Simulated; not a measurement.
# FeV, HSE06: a self-consistent calculation at fixed positions

Program: an electronic-structure code (development build), plane waves with its own PAW datasets. The cell is a known structure type with other elements put in, at an estimated volume. It was generated, and needn't be a real material.

## Input

Lengths are in Å, energies in eV and positions fractional. Keys for the starting density, mixing and convergence are left out.

```yaml
crystal:
  lattice:
    - [2.940295, 0.0, 0.0]
    - [0.0, 2.940295, 0.0]
    - [0.0, 0.0, 2.940295]
  atoms:
    - { symbol: Fe, position: [0.5, 0.5, 0.5], spin: 4.0 }
    - { symbol: V, position: [0.0, 0.0, 0.0], spin: 2.0 }
kpoints:
  mp_grid: { grid: [6, 6, 6], shift: [0, 0, 0] }
magnetization:
  spin_polarized: true
scf:
  occupations: { method: fermi_dirac }
hamiltonian:
  pseudopotentials: { kind: paw }
  xc: hse06
basis:
  ecutwfc: 420
```

## Result

- Free energy: -7390.2484 eV per cell, -3695.1242 eV per atom (its zero depends on the PAW datasets)
- Energy extrapolated to zero smearing: -7390.2318 eV per cell
- Valence electrons: 29
- k-points at the start of the run: 20
- Spin: collinear
- Total spin moment of the cell: about 0.9 μB

Electrons near each atom are the smooth valence density's integral over a sphere (radii in Å: Fe 1.40, V 1.40). The spheres may overlap, only waves up to 11 Å⁻¹ are summed, and the values aren't ionic charges. The spin moments are the program's own, from other spheres that don't overlap.

| Atom | Electrons | Spin moment, μB |
|---|---|---|
| Fe 1 | 15.90 | 3.19 |
| V 2 | 12.52 | -1.83 |

Long-wave Fourier components of the smooth valence density, as its integral over the cell times exp(-iG·r), in electrons:

| h k l | d, Å | Re | Im |
|---|---|---|---|
| 0 0 1 | 2.940 | -3.05 | 0.00 |
| 0 1 0 | 2.940 | -3.05 | 0.00 |
| 1 0 0 | 2.940 | -3.05 | 0.00 |
| 0 1 1 | 2.079 | 14.5 | 0.00 |
| 0 1 -1 | 2.079 | 14.5 | 0.00 |
| 1 0 1 | 2.079 | 14.5 | 0.00 |
| 1 0 -1 | 2.079 | 14.5 | 0.00 |
| 1 1 0 | 2.079 | 14.5 | 0.00 |
| 1 -1 0 | 2.079 | 14.5 | 0.00 |
| 1 1 1 | 1.698 | -2.36 | 0.00 |
| 1 1 -1 | 1.698 | -2.36 | 0.00 |
| 1 -1 1 | 1.698 | -2.36 | 0.00 |
| 1 -1 -1 | 1.698 | -2.36 | 0.00 |
| 0 0 2 | 1.470 | 9.26 | 0.00 |

This state isn't known to be the ground state.
